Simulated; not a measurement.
# W2B2O6, a composed functional: a self-consistent calculation at fixed positions

Program: an electronic-structure code (development build), plane waves with its own PAW datasets. The cell is a known structure type with other elements put in, then strained and with its atoms displaced. It was generated, and needn't be a real material.

## Input

Lengths are in Å, energies in eV and positions fractional. Keys for the starting density, mixing and convergence are left out.

```yaml
crystal:
  lattice:
    - [2.27794, 3.948271, -0.004597]
    - [-2.275413, 3.946812, -0.001739]
    - [-0.0038, -2.63548, 4.730428]
  atoms:
    - { symbol: W, position: [0.997956, 0.99894, 0.00029] }
    - { symbol: W, position: [0.498802, 0.495566, 0.500429] }
    - { symbol: B, position: [0.252078, 0.25351, 0.752822] }
    - { symbol: B, position: [0.744617, 0.750022, 0.24399] }
    - { symbol: O, position: [0.546886, 0.247747, 0.747338] }
    - { symbol: O, position: [0.95444, 0.549732, 0.7511] }
    - { symbol: O, position: [0.257791, 0.943458, 0.748034] }
    - { symbol: O, position: [0.451349, 0.752281, 0.247697] }
    - { symbol: O, position: [0.047831, 0.448687, 0.248651] }
    - { symbol: O, position: [0.753434, 0.049192, 0.248917] }
kpoints:
  mp_grid: { grid: [3, 3, 3], shift: [0, 0, 0] }
magnetization:
  spin_polarized: false
scf:
  occupations: { method: methfessel_paxton, width: 0.0115 }
hamiltonian:
  pseudopotentials: { kind: paw }
  xc:
    exchange: pbe
    correlation: pbe
    exx: { coeff: 0.156, omega: 0.188 }
basis:
  ecutwfc: 420
```

## Result

The hybrid ran on the mesh above. Its free energy and density were then corrected to a 5×5×4 mesh, by adding the change that a PBE run showed between the two meshes.

- Free energy: -24484.5057 eV per cell, -2448.4506 eV per atom (its zero depends on the PAW datasets)
- Valence electrons: 70
- k-points at the start of the run: 14
- Spin: not polarised

Electrons near each atom are the smooth valence density's integral over a sphere (radii in Å: W 1.40, B 1.15, O 0.95). The spheres may overlap, only waves up to 11 Å⁻¹ are summed, and the values aren't ionic charges.

| Atom | Electrons |
|---|---|
| W 1 | 13.37 |
| W 2 | 13.34 |
| B 3 | 5.57 |
| B 4 | 5.55 |
| O 5 | 6.08 |
| O 6 | 6.06 |
| O 7 | 6.03 |
| O 8 | 6.06 |
| O 9 | 6.05 |
| O 10 | 6.06 |

Long-wave Fourier components of the smooth valence density, as its integral over the cell times exp(-iG·r), in electrons:

| h k l | d, Å | Re | Im |
|---|---|---|---|
| 0 0 1 | 4.728 | 0.14 | 0.01 |
| 1 1 -1 | 3.805 | 0.30 | -0.04 |
| 0 1 0 | 3.800 | 0.04 | -0.02 |
| 1 0 0 | 3.799 | -0.21 | -0.07 |
| 1 0 -1 | 3.451 | 10.1 | 0.58 |
| 1 1 0 | 3.447 | 10.0 | 0.46 |
| 0 1 -1 | 3.446 | 10.4 | 0.59 |
| 1 1 -2 | 2.640 | 18.0 | 0.48 |
| 0 1 1 | 2.637 | 17.5 | 0.21 |
| 1 0 1 | 2.635 | 18.1 | -0.10 |
| 0 0 2 | 2.364 | -12.9 | -0.47 |
| 1 0 -2 | 2.305 | 0.11 | -0.11 |
| 0 1 -2 | 2.303 | -0.06 | -0.11 |
| 1 1 1 | 2.302 | -0.41 | -0.25 |

This state isn't known to be the ground state.
